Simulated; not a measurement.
# Tl8K8O8F, a composed functional: a self-consistent calculation at fixed positions

Program: an electronic-structure code (development build), plane waves with its own PAW datasets. The cell is a crystal's, with a point defect. It was generated, and needn't be a real material.

## Input

Lengths are in Å, energies in eV and positions fractional. Keys for the starting density, mixing and convergence are left out.

```yaml
crystal:
  lattice:
    - [0.040855, 7.233633, 0.032298]
    - [13.466627, -3.544211, -0.106933]
    - [1.93386, 3.600008, -5.879849]
  atoms:
    - { symbol: Tl, position: [0.259094, 0.357918, 0.827425] }
    - { symbol: Tl, position: [0.272109, 0.873799, 0.872034] }
    - { symbol: Tl, position: [0.756928, 0.358767, 0.887833] }
    - { symbol: Tl, position: [0.763825, 0.86504, 0.854591] }
    - { symbol: Tl, position: [0.254223, 0.151237, 0.172697] }
    - { symbol: Tl, position: [0.292495, 0.639648, 0.120259] }
    - { symbol: Tl, position: [0.78077, 0.151619, 0.103543] }
    - { symbol: Tl, position: [0.764252, 0.644497, 0.131948] }
    - { symbol: K, position: [0.243208, 0.12609, 0.620482] }
    - { symbol: K, position: [0.25, 0.609736, 0.677529] }
    - { symbol: K, position: [0.73568, 0.129954, 0.634373] }
    - { symbol: K, position: [0.692141, 0.635497, 0.687772] }
    - { symbol: K, position: [0.307444, 0.388493, 0.324192] }
    - { symbol: K, position: [0.23934, 0.859126, 0.365967] }
    - { symbol: K, position: [0.733972, 0.390942, 0.331805] }
    - { symbol: K, position: [0.778839, 0.875044, 0.296727] }
    - { symbol: O, position: [0.544879, 0.259282, 0.714677] }
    - { symbol: O, position: [0.499016, 0.737112, 0.781642] }
    - { symbol: O, position: [0.008502, 0.241055, 0.764309] }
    - { symbol: O, position: [0.966303, 0.739559, 0.816288] }
    - { symbol: O, position: [0.047151, 0.283647, 0.184115] }
    - { symbol: O, position: [0.031086, 0.775372, 0.25464] }
    - { symbol: O, position: [0.443908, 0.234149, 0.283343] }
    - { symbol: O, position: [0.529348, 0.743108, 0.190801] }
    - { symbol: F, position: [0.296874, 0.009884, 0.016402] }
kpoints:
  mp_grid: { grid: [3, 2, 3], shift: [0.5, 0.0, 0.5] }
magnetization:
  spin_polarized: false
scf:
  occupations: { method: fermi_dirac, width: 0.0383 }
  lower_state_search: "off"
hamiltonian:
  pseudopotentials: { kind: paw }
  xc: { exchange: r2scan, correlation: pbesol }
total_charge: 2
basis:
  ecutwfc: 500
```

## Result

- Free energy: -109532.8136 eV per cell, -4381.3125 eV per atom (its zero depends on the PAW datasets)
- Energy extrapolated to zero smearing: -109532.7882 eV per cell
- Valence electrons: 229
- k-points at the start of the run: 10
- Spin: not polarised

Electrons near each atom are the smooth valence density's integral over a sphere (radii in Å: Tl 1.40, K 1.40, O 0.95, F 0.96). The spheres may overlap, only waves up to 11 Å⁻¹ are summed, and the values aren't ionic charges.

| Atom | Electrons |
|---|---|
| Tl 1 | 11.29 |
| Tl 2 | 11.16 |
| Tl 3 | 11.17 |
| Tl 4 | 11.23 |
| Tl 5 | 11.20 |
| Tl 6 | 11.35 |
| Tl 7 | 11.31 |
| Tl 8 | 11.42 |
| K 9 | 8.02 |
| K 10 | 7.83 |
| K 11 | 7.86 |
| K 12 | 8.00 |
| K 13 | 7.87 |
| K 14 | 7.97 |
| K 15 | 7.87 |
| K 16 | 7.87 |
| O 17 | 5.48 |
| O 18 | 5.65 |
| O 19 | 5.63 |
| O 20 | 5.64 |
| O 21 | 5.55 |
| O 22 | 5.56 |
| O 23 | 5.65 |
| O 24 | 5.63 |
| F 25 | 6.69 |

Long-wave Fourier components of the smooth valence density, as its integral over the cell times exp(-iG·r), in electrons:

| h k l | d, Å | Re | Im |
|---|---|---|---|
| 0 1 0 | 12.800 | 4.13 | -1.06 |
| 0 2 0 | 6.400 | -55.3 | 0.99 |
| 1 -1 0 | 6.238 | 10.1 | -4.50 |
| 1 0 1 | 6.221 | -1.75 | 0.79 |
| 0 1 1 | 6.128 | 3.16 | 6.48 |
| 0 0 1 | 5.883 | 37.2 | -0.61 |
| 1 0 0 | 5.813 | -7.06 | -7.60 |
| 1 -1 1 | 5.743 | -13.2 | -1.72 |
| 1 1 1 | 5.457 | -1.71 | -12.1 |
| 1 -2 0 | 5.422 | -1.26 | -13.4 |
| 0 2 1 | 5.229 | -18.0 | 1.90 |
| 0 1 -1 | 4.802 | 3.49 | 8.41 |
| 1 1 0 | 4.678 | 0.68 | -7.20 |
| 1 -2 1 | 4.613 | 0.97 | -12.7 |

This state isn't known to be the ground state.
